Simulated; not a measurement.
# Br2Na2O4H8, BLYP: a self-consistent calculation at fixed positions

Program: an electronic-structure code (development build), plane waves with its own PAW datasets. The cell is a known structure type with other elements put in, at an estimated volume. It was generated, and needn't be a real material.

## Input

Lengths are in Å, energies in eV and positions fractional. Keys for the starting density, mixing and convergence are left out.

```yaml
crystal:
  lattice:
    - [5.654877, 0.0, 0.0]
    - [-2.815069, 6.123218, 0.0]
    - [-0.985763, -2.935275, 6.004579]
  atoms:
    - { symbol: Br, position: [0.13488, 0.877, 0.22314] }
    - { symbol: Br, position: [0.86512, 0.123, 0.77686] }
    - { symbol: Na, position: [0.81825, 0.64198, 0.48136] }
    - { symbol: Na, position: [0.18175, 0.35802, 0.51864] }
    - { symbol: O, position: [0.38251, 0.51221, 0.2879] }
    - { symbol: O, position: [0.61749, 0.48779, 0.7121] }
    - { symbol: O, position: [0.21524, 0.7204, 0.71123] }
    - { symbol: O, position: [0.78476, 0.2796, 0.28877] }
    - { symbol: H, position: [0.382028, 0.848174, 0.733314] }
    - { symbol: H, position: [0.617972, 0.151826, 0.266686] }
    - { symbol: H, position: [0.210063, 0.74433, 0.852573] }
    - { symbol: H, position: [0.789937, 0.25567, 0.147427] }
    - { symbol: H, position: [0.274529, 0.378016, 0.152909] }
    - { symbol: H, position: [0.725471, 0.621984, 0.847091] }
    - { symbol: H, position: [0.34703, 0.632456, 0.283509] }
    - { symbol: H, position: [0.65297, 0.367544, 0.716491] }
kpoints:
  mp_grid: { grid: [4, 3, 3], shift: [0.0, 0.0, 0.0] }
magnetization:
  spin_polarized: false
scf:
  occupations: { method: fermi_dirac, width: 0.1085 }
  lower_state_search: "off"
hamiltonian:
  pseudopotentials: { kind: paw }
  xc: blyp
total_charge: -1
basis:
  ecutwfc: 420
```

## Result

- Free energy: -10974.8059 eV per cell, -685.9254 eV per atom (its zero depends on the PAW datasets)
- Energy extrapolated to zero smearing: -10974.7837 eV per cell
- Valence electrons: 65
- k-points at the start of the run: 19
- Spin: not polarised

Electrons near each atom are the smooth valence density's integral over a sphere (radii in Å: Br 1.40, Na 1.40, O 0.95, H 0.66). The spheres may overlap, only waves up to 11 Å⁻¹ are summed, and the values aren't ionic charges.

| Atom | Electrons |
|---|---|
| Br 1 | 6.13 |
| Br 2 | 6.13 |
| Na 3 | 8.51 |
| Na 4 | 8.51 |
| O 5 | 6.12 |
| O 6 | 6.12 |
| O 7 | 6.13 |
| O 8 | 6.13 |
| H 9 | 1.19 |
| H 10 | 1.19 |
| H 11 | 1.19 |
| H 12 | 1.19 |
| H 13 | 1.18 |
| H 14 | 1.18 |
| H 15 | 1.19 |
| H 16 | 1.19 |

Long-wave Fourier components of the smooth valence density, as its integral over the cell times exp(-iG·r), in electrons:

| h k l | d, Å | Re | Im |
|---|---|---|---|
| 0 0 1 | 6.005 | -18.1 | 0.00 |
| 0 1 0 | 5.501 | -16.6 | 0.00 |
| 0 1 -1 | 5.408 | 16.8 | 0.00 |
| 1 -1 0 | 5.122 | 1.05 | 0.00 |
| 1 0 0 | 4.844 | 5.72 | 0.00 |
| 1 0 -1 | 4.591 | -0.96 | 0.00 |
| 1 -1 1 | 4.011 | -6.40 | 0.00 |
| 1 -1 -1 | 3.792 | -5.31 | 0.00 |
| 0 1 1 | 3.383 | 7.95 | 0.00 |
| 0 1 -2 | 3.318 | -4.06 | 0.00 |
| 1 1 -1 | 3.307 | 7.79 | 0.00 |
| 1 0 1 | 3.275 | -4.37 | 0.00 |
| 1 -2 1 | 3.208 | -9.75 | 0.00 |
| 1 -2 0 | 3.167 | -23.3 | 0.00 |

This state isn't known to be the ground state.
